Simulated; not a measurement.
# Sr2Al2F8, r2SCAN: a self-consistent calculation at fixed positions

Program: an electronic-structure code (development build), plane waves with its own PAW datasets. The cell is a known structure type with other elements put in, at an estimated volume. It was generated, and needn't be a real material.

## Input

Lengths are in Å, energies in eV and positions fractional. Keys for the starting density, mixing and convergence are left out.

```yaml
crystal:
  lattice:
    - [3.880661, 0.0, 0.0]
    - [1.94033, -7.140337, 0.0]
    - [0.0, 0.0, -5.557319]
  atoms:
    - { symbol: Sr, position: [0.34183, 0.31634, 0.95382] }
    - { symbol: Sr, position: [0.65817, 0.68366, 0.45382] }
    - { symbol: Al, position: [0.9165, 0.167, 0.4052] }
    - { symbol: Al, position: [0.0835, 0.833, 0.9052] }
    - { symbol: F, position: [0.8398, 0.3204, 0.687] }
    - { symbol: F, position: [0.1602, 0.6796, 0.187] }
    - { symbol: F, position: [0.0327, 0.9346, 0.5709] }
    - { symbol: F, position: [0.9673, 0.0654, 0.0709] }
    - { symbol: F, position: [0.7999, 0.4002, 0.2131] }
    - { symbol: F, position: [0.2001, 0.5998, 0.7131] }
    - { symbol: F, position: [0.4157, 0.1686, 0.387] }
    - { symbol: F, position: [0.5843, 0.8314, 0.887] }
kpoints:
  mp_grid: { grid: [5, 3, 3], shift: [0.0, 0.5, 0.0] }
magnetization:
  spin_polarized: false
scf:
  occupations: { method: fermi_dirac, width: 0.0254 }
  lower_state_search: "off"
hamiltonian:
  pseudopotentials: { kind: paw }
  xc: r2scan
basis:
  ecutwfc: 500
```

## Result

- Free energy: -14685.5793 eV per cell, -1223.7983 eV per atom (its zero depends on the PAW datasets)
- Energy extrapolated to zero smearing: -14685.5762 eV per cell
- Valence electrons: 82
- k-points at the start of the run: 16
- Spin: not polarised

Electrons near each atom are the smooth valence density's integral over a sphere (radii in Å: Sr 1.40, Al 1.40, F 0.96). The spheres may overlap, only waves up to 11 Å⁻¹ are summed, and the values aren't ionic charges.

| Atom | Electrons |
|---|---|
| Sr 1 | 8.07 |
| Sr 2 | 8.07 |
| Al 3 | 3.07 |
| Al 4 | 3.07 |
| F 5 | 6.79 |
| F 6 | 6.79 |
| F 7 | 6.80 |
| F 8 | 6.80 |
| F 9 | 6.80 |
| F 10 | 6.80 |
| F 11 | 6.79 |
| F 12 | 6.79 |

Long-wave Fourier components of the smooth valence density, as its integral over the cell times exp(-iG·r), in electrons:

| h k l | d, Å | Re | Im |
|---|---|---|---|
| 0 1 0 | 7.140 | -2.37 | 0.00 |
| 0 1 1 | 4.386 | -3.66 | -3.31 |
| 0 1 -1 | 4.386 | 3.66 | -3.31 |
| 1 0 0 | 3.745 | 6.62 | 0.00 |
| 1 1 0 | 3.745 | 6.62 | 0.00 |
| 0 2 0 | 3.570 | -10.1 | 0.00 |
| 1 0 1 | 3.106 | 1.50 | -3.01 |
| 1 0 -1 | 3.106 | -1.50 | -3.01 |
| 1 1 1 | 3.106 | -1.50 | 3.01 |
| 1 1 -1 | 3.106 | 1.50 | 3.01 |
| 1 -1 0 | 3.008 | -1.52 | 0.00 |
| 1 2 0 | 3.008 | -1.52 | 0.00 |
| 0 2 1 | 3.004 | -9.55 | 6.12 |
| 0 2 -1 | 3.004 | 9.55 | 6.12 |

This state isn't known to be the ground state.
